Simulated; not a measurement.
# Cd2Na2Sb2, a composed functional: a self-consistent calculation at fixed positions

Program: an electronic-structure code (development build), plane waves with its own PAW datasets. The cell is a known structure type with other elements put in, at an estimated volume. It was generated, and needn't be a real material.

## Input

Lengths are in Å, energies in eV and positions fractional. Keys for the starting density, mixing and convergence are left out.

```yaml
crystal:
  lattice:
    - [4.88392, 0.0, 0.0]
    - [0.0, 4.88392, 0.0]
    - [0.0, 0.0, 8.019159]
  atoms:
    - { symbol: Cd, position: [0.0, 0.0, 0.0] }
    - { symbol: Cd, position: [0.5, 0.5, 0.0] }
    - { symbol: Na, position: [0.5, 0.0, 0.63839] }
    - { symbol: Na, position: [0.0, 0.5, 0.36161] }
    - { symbol: Sb, position: [0.5, 0.0, 0.22429] }
    - { symbol: Sb, position: [0.0, 0.5, 0.77571] }
kpoints:
  mp_grid: { grid: [4, 4, 3], shift: [0.0, 0.0, 0.0] }
magnetization:
  spin_polarized: false
scf:
  occupations: { method: fermi_dirac, width: 0.0621 }
  lower_state_search: "off"
hamiltonian:
  pseudopotentials: { kind: paw }
  xc: { exchange: b88, correlation: lyp }
basis:
  ecutwfc: 420
```

## Result

- Free energy: -32523.3665 eV per cell, -5420.5611 eV per atom (its zero depends on the PAW datasets)
- Energy extrapolated to zero smearing: -32523.3551 eV per cell
- Valence electrons: 88
- k-points at the start of the run: 12
- Spin: not polarised

Electrons near each atom are the smooth valence density's integral over a sphere (radii in Å: Cd 1.40, Na 1.40, Sb 1.40). The spheres may overlap, only waves up to 11 Å⁻¹ are summed, and the values aren't ionic charges.

| Atom | Electrons |
|---|---|
| Cd 1 | 18.67 |
| Cd 2 | 18.67 |
| Na 3 | 8.15 |
| Na 4 | 8.15 |
| Sb 5 | 13.12 |
| Sb 6 | 13.12 |

Long-wave Fourier components of the smooth valence density, as the integral over the cell of the density times exp(-iG·r), in electrons:

| h k l | d, Å | Re | Im |
|---|---|---|---|
| 0 0 1 | 8.019 | 31.1 | 0.00 |
| 0 1 1 | 4.171 | 0.00 | -10.9 |
| 0 1 -1 | 4.171 | 0.00 | 10.9 |
| 1 0 1 | 4.171 | 0.00 | 10.9 |
| 1 0 -1 | 4.171 | 0.00 | -10.9 |
| 0 0 2 | 4.010 | 8.23 | 0.00 |
| 1 1 0 | 3.454 | -4.49 | 0.00 |
| 1 -1 0 | 3.454 | -4.49 | 0.00 |
| 1 1 1 | 3.172 | 33.7 | 0.00 |
| 1 1 -1 | 3.172 | 33.7 | 0.00 |
| 1 -1 1 | 3.172 | 33.7 | 0.00 |
| 1 -1 -1 | 3.172 | 33.7 | 0.00 |
| 0 1 2 | 3.099 | 0.00 | -19.0 |
| 0 1 -2 | 3.099 | 0.00 | 19.0 |

This state isn't known to be the ground state.
